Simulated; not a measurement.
# Sb3S, B3LYP: a self-consistent calculation at fixed positions

Program: an electronic-structure code (development build), plane waves with its own PAW datasets. The cell is a known structure type with other elements put in, at an estimated volume. It was generated, and needn't be a real material.

## Input

Lengths are in Å, energies in eV and positions fractional. Keys for the starting density, mixing and convergence are left out.

```yaml
crystal:
  lattice:
    - [-3.101273, 3.101273, 3.101273]
    - [3.101273, -3.101273, 3.101273]
    - [3.101273, 3.101273, -3.101273]
  atoms:
    - { symbol: Sb, position: [0.0, 0.5, 0.5] }
    - { symbol: Sb, position: [0.5, 0.0, 0.5] }
    - { symbol: Sb, position: [0.5, 0.5, 0.0] }
    - { symbol: S, position: [0.0, 0.0, 0.0] }
kpoints:
  mp_grid: { grid: [3, 3, 3], shift: [0, 0, 0] }
magnetization:
  spin_polarized: false
scf:
  occupations: { method: gaussian, width: 0.0131 }
hamiltonian:
  pseudopotentials: { kind: paw }
  xc: b3lyp
basis:
  ecutwfc: 420
```

## Result

The hybrid ran on the mesh above. Its free energy and density were then corrected to a 4×4×4 mesh, by adding the change that a BLYP run showed between the two meshes.

- Free energy: -20403.2657 eV per cell, -5100.8164 eV per atom (its zero depends on the PAW datasets)
- Valence electrons: 51
- k-points at the start of the run: 4
- Spin: not polarised

Electrons near each atom are the smooth valence density's integral over a sphere (radii in Å: Sb 1.40, S 1.32). The spheres may overlap, only waves up to 11 Å⁻¹ are summed, and the values aren't ionic charges.

| Atom | Electrons |
|---|---|
| Sb 1 | 12.93 |
| Sb 2 | 12.93 |
| Sb 3 | 12.93 |
| S 4 | 5.07 |

Long-wave Fourier components of the smooth valence density, as its integral over the cell times exp(-iG·r), in electrons:

| h k l | d, Å | Re | Im |
|---|---|---|---|
| 0 0 1 | 4.386 | -7.21 | 0.00 |
| 0 1 0 | 4.386 | -7.21 | 0.00 |
| 0 1 -1 | 4.386 | -7.21 | 0.00 |
| 1 0 0 | 4.386 | -7.21 | 0.00 |
| 1 0 -1 | 4.386 | -7.21 | 0.00 |
| 1 -1 0 | 4.386 | -7.21 | 0.00 |
| 1 1 -1 | 3.101 | 30.0 | 0.00 |
| 1 -1 1 | 3.101 | 30.0 | 0.00 |
| 1 -1 -1 | 3.101 | 30.0 | 0.00 |
| 0 1 1 | 2.532 | -5.67 | 0.00 |
| 0 1 -2 | 2.532 | -5.67 | 0.00 |
| 0 2 -1 | 2.532 | -5.67 | 0.00 |
| 1 0 1 | 2.532 | -5.67 | 0.00 |
| 1 0 -2 | 2.532 | -5.67 | 0.00 |

This state isn't known to be the ground state.
